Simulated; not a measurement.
# CdSnNa2S4, PBE: a self-consistent calculation at fixed positions

Program: an electronic-structure code (development build), plane waves with its own PAW datasets. The cell matches entry 7011307 of the Crystallography Open Database, at 1.016 times its volume per atom.

## Input

Lengths are in Å, energies in eV and positions fractional. Keys for the starting density, mixing and convergence are left out.

```yaml
crystal:
  lattice:
    - [4.666418, 4.736299, 0.0]
    - [4.666418, -4.736299, 0.0]
    - [4.673557, 0.0, -4.701379]
  atoms:
    - { symbol: Cd, position: [0.0054, 0.9946, 0.5] }
    - { symbol: Sn, position: [0.25505, 0.74495, 0.0] }
    - { symbol: Na, position: [0.7966, 0.2034, 0.0] }
    - { symbol: Na, position: [0.5373, 0.4627, 0.5] }
    - { symbol: S, position: [0.6156, 0.8502, 0.9741] }
    - { symbol: S, position: [0.1498, 0.3844, 0.0259] }
    - { symbol: S, position: [0.3335, 0.0803, 0.5618] }
    - { symbol: S, position: [0.9197, 0.6665, 0.4382] }
kpoints:
  mp_grid: { grid: [4, 4, 4], shift: [0.5, 0.5, 0.5] }
magnetization:
  spin_polarized: false
scf:
  occupations: { method: methfessel_paxton, width: 0.1506 }
  lower_state_search: "off"
hamiltonian:
  pseudopotentials: { kind: paw }
  xc: pbe
basis:
  ecutwfc: 420
```

## Result

- Free energy: -20865.9558 eV per cell, -2608.2445 eV per atom (its zero depends on the PAW datasets)
- Energy extrapolated to zero smearing: -20865.9558 eV per cell
- Valence electrons: 76
- k-points at the start of the run: 20
- Spin: not polarised

Electrons near each atom are the smooth valence density's integral over a sphere (radii in Å: Cd 1.40, Sn 1.40, Na 1.40, S 1.32). The spheres may overlap, only waves up to 11 Å⁻¹ are summed, and the values aren't ionic charges.

| Atom | Electrons |
|---|---|
| Cd 1 | 18.78 |
| Sn 2 | 12.41 |
| Na 3 | 8.21 |
| Na 4 | 8.33 |
| S 5 | 5.37 |
| S 6 | 5.37 |
| S 7 | 5.37 |
| S 8 | 5.37 |

Long-wave Fourier components of the smooth valence density, as its integral over the cell times exp(-iG·r), in electrons:

| h k l | d, Å | Re | Im |
|---|---|---|---|
| 0 1 1 | 5.431 | -8.81 | 7.55 |
| 1 0 1 | 5.431 | -8.81 | -7.55 |
| 0 1 0 | 5.426 | 12.6 | 5.06 |
| 1 0 0 | 5.426 | 12.6 | -5.06 |
| 1 -1 0 | 4.736 | 7.02 | 0.28 |
| 0 0 1 | 4.701 | -5.46 | 0.00 |
| 1 1 1 | 4.666 | -5.50 | 0.00 |
| 1 -1 1 | 3.337 | -34.3 | 20.5 |
| 1 -1 -1 | 3.337 | -34.3 | 20.5 |
| 0 2 1 | 3.324 | -35.6 | 3.54 |
| 2 0 1 | 3.324 | -35.6 | -3.54 |
| 1 1 2 | 3.314 | 25.4 | 0.00 |
| 1 1 0 | 3.309 | 25.3 | 0.00 |
| 1 -2 -1 | 2.851 | -11.8 | -0.89 |

This state isn't known to be the ground state.
